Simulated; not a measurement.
# O6Cu2Ag2, r2SCAN with spin-orbit coupling: a self-consistent calculation at fixed positions

Program: an electronic-structure code (development build), plane waves with its own PAW datasets. The cell is a known structure type with other elements put in, then strained and with its atoms displaced. It was generated, and needn't be a real material.

## Input

Lengths are in Å, energies in eV and positions fractional. Keys for the starting density, mixing and convergence are left out.

```yaml
crystal:
  lattice:
    - [5.143682, -0.005193, 0.005635]
    - [-2.576339, 4.453527, 0.009623]
    - [0.008366, -2.953602, 4.855317]
  atoms:
    - { symbol: O, position: [0.535484, 0.5008, 0.775376] }
    - { symbol: O, position: [0.308068, 0.83377, 0.812109] }
    - { symbol: O, position: [0.948897, 0.245011, 0.796263] }
    - { symbol: O, position: [0.482847, 0.467307, 0.233979] }
    - { symbol: O, position: [0.651891, 0.095801, 0.198495] }
    - { symbol: O, position: [0.070356, 0.785415, 0.271632] }
    - { symbol: Cu, position: [0.330658, 0.682597, 0.035324] }
    - { symbol: Cu, position: [0.658671, 0.344781, 0.988801] }
    - { symbol: Ag, position: [0.131311, 0.300608, 0.421325] }
    - { symbol: Ag, position: [0.928717, 0.79005, 0.633622] }
kpoints:
  mp_grid: { grid: [4, 5, 4], shift: [0.5, 0.0, 0.0] }
magnetization:
  noncollinear: true
  spin_orbit: true
scf:
  occupations: { method: fermi_dirac }
hamiltonian:
  pseudopotentials: { kind: paw_fr }
  xc: r2scan
basis:
  ecutwfc: 500
```

## Result

- Free energy: -31847.3237 eV per cell, -3184.7324 eV per atom (its zero depends on the PAW datasets)
- Energy extrapolated to zero smearing: -31847.2045 eV per cell
- Valence electrons: 112
- k-points at the start of the run: 40
- Spin: spinor wavefunctions, with every site's spin moment under 0.01 μB

Electrons near each atom are the smooth valence density's integral over a sphere (radii in Å: O 0.95, Cu 1.40, Ag 1.40). The spheres may overlap, only waves up to 11 Å⁻¹ are summed, and the values aren't ionic charges.

| Atom | Electrons |
|---|---|
| O 1 | 5.55 |
| O 2 | 5.63 |
| O 3 | 5.63 |
| O 4 | 5.64 |
| O 5 | 5.64 |
| O 6 | 5.57 |
| Cu 7 | 20.15 |
| Cu 8 | 19.57 |
| Ag 9 | 18.00 |
| Ag 10 | 18.14 |

Long-wave Fourier components of the smooth valence density, as its integral over the cell times exp(-iG·r), in electrons:

| h k l | d, Å | Re | Im |
|---|---|---|---|
| 0 0 1 | 4.864 | 14.3 | 1.43 |
| 1 -1 0 | 4.264 | -1.25 | -1.05 |
| 1 0 0 | 4.262 | 1.81 | -5.69 |
| 0 1 -1 | 4.250 | -1.44 | -0.78 |
| 0 1 0 | 3.809 | -18.1 | 1.88 |
| 1 -1 1 | 3.802 | -18.4 | 0.88 |
| 1 0 -1 | 3.791 | -24.5 | -2.06 |
| 1 0 1 | 2.828 | -39.4 | 10.7 |
| 1 -1 -1 | 2.824 | -35.4 | -7.22 |
| 0 1 -2 | 2.813 | -37.6 | -2.29 |
| 1 -2 1 | 2.572 | 41.6 | 10.3 |
| 2 -1 0 | 2.572 | 36.8 | 3.96 |
| 1 1 -1 | 2.568 | 33.8 | -8.49 |
| 0 1 1 | 2.447 | -18.2 | 4.01 |

This state isn't known to be the ground state.
